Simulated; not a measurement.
# TlK2F6Bi, PBE: a self-consistent calculation at fixed positions

Program: an electronic-structure code (development build), plane waves with its own PAW datasets. The cell is a known structure type with other elements put in, then strained and with its atoms displaced. It was generated, and needn't be a real material.

## Input

Lengths are in Å, energies in eV and positions fractional. Keys for the starting density, mixing and convergence are left out.

```yaml
crystal:
  lattice:
    - [0.089477, 4.77071, 4.86251]
    - [4.874855, 0.012785, 4.939201]
    - [4.774736, 4.747282, 0.112905]
  atoms:
    - { symbol: Tl, position: [0.467228, 0.504504, 0.534841] }
    - { symbol: K, position: [0.257242, 0.289087, 0.223789] }
    - { symbol: K, position: [0.807265, 0.721202, 0.7619] }
    - { symbol: F, position: [0.728991, 0.238404, 0.227012] }
    - { symbol: F, position: [0.162133, 0.798067, 0.256258] }
    - { symbol: F, position: [0.199326, 0.796767, 0.797046] }
    - { symbol: F, position: [0.719604, 0.261257, 0.76662] }
    - { symbol: F, position: [0.18713, 0.222866, 0.788776] }
    - { symbol: F, position: [0.732041, 0.787015, 0.276096] }
    - { symbol: Bi, position: [0.00551, 0.948936, 0.036918] }
kpoints:
  mp_grid: { grid: [4, 3, 4], shift: [0.5, 0.0, 0.5] }
magnetization:
  spin_polarized: false
scf:
  occupations: { method: fermi_dirac }
  lower_state_search: "off"
hamiltonian:
  pseudopotentials: { kind: paw }
  xc: pbe
basis:
  ecutwfc: 420
```

## Result

- Free energy: -31770.3655 eV per cell, -3177.0366 eV per atom (its zero depends on the PAW datasets)
- Energy extrapolated to zero smearing: -31770.3655 eV per cell
- Valence electrons: 88
- k-points at the start of the run: 24
- Spin: not polarised

Electrons near each atom are the smooth valence density's integral over a sphere (radii in Å: Tl 1.40, K 1.40, F 0.96, Bi 1.40). The spheres may overlap, only waves up to 11 Å⁻¹ are summed, and the values aren't ionic charges.

| Atom | Electrons |
|---|---|
| Tl 1 | 11.20 |
| K 2 | 7.76 |
| K 3 | 7.77 |
| F 4 | 6.66 |
| F 5 | 6.85 |
| F 6 | 6.81 |
| F 7 | 6.66 |
| F 8 | 6.68 |
| F 9 | 6.70 |
| Bi 10 | 13.49 |

Long-wave Fourier components of the smooth valence density, as its integral over the cell times exp(-iG·r), in electrons:

| h k l | d, Å | Re | Im |
|---|---|---|---|
| 1 1 1 | 5.614 | 9.80 | 1.61 |
| 0 1 0 | 5.595 | 4.28 | 3.20 |
| 1 0 0 | 5.478 | 8.90 | -1.15 |
| 0 0 1 | 5.442 | 6.75 | -0.65 |
| 1 1 0 | 4.841 | 20.9 | 9.25 |
| 0 1 1 | 4.777 | 20.4 | -5.80 |
| 1 0 1 | 4.753 | 21.2 | -1.91 |
| 1 2 1 | 3.470 | 18.2 | 0.22 |
| 2 1 1 | 3.405 | 17.4 | -7.67 |
| 0 1 -1 | 3.379 | 14.6 | 4.08 |
| 1 -1 0 | 3.373 | 17.0 | -9.18 |
| 1 1 2 | 3.365 | 16.3 | -7.21 |
| 1 0 -1 | 3.335 | 15.7 | -1.19 |
| 2 2 1 | 2.949 | 0.06 | 1.22 |

This state isn't known to be the ground state.
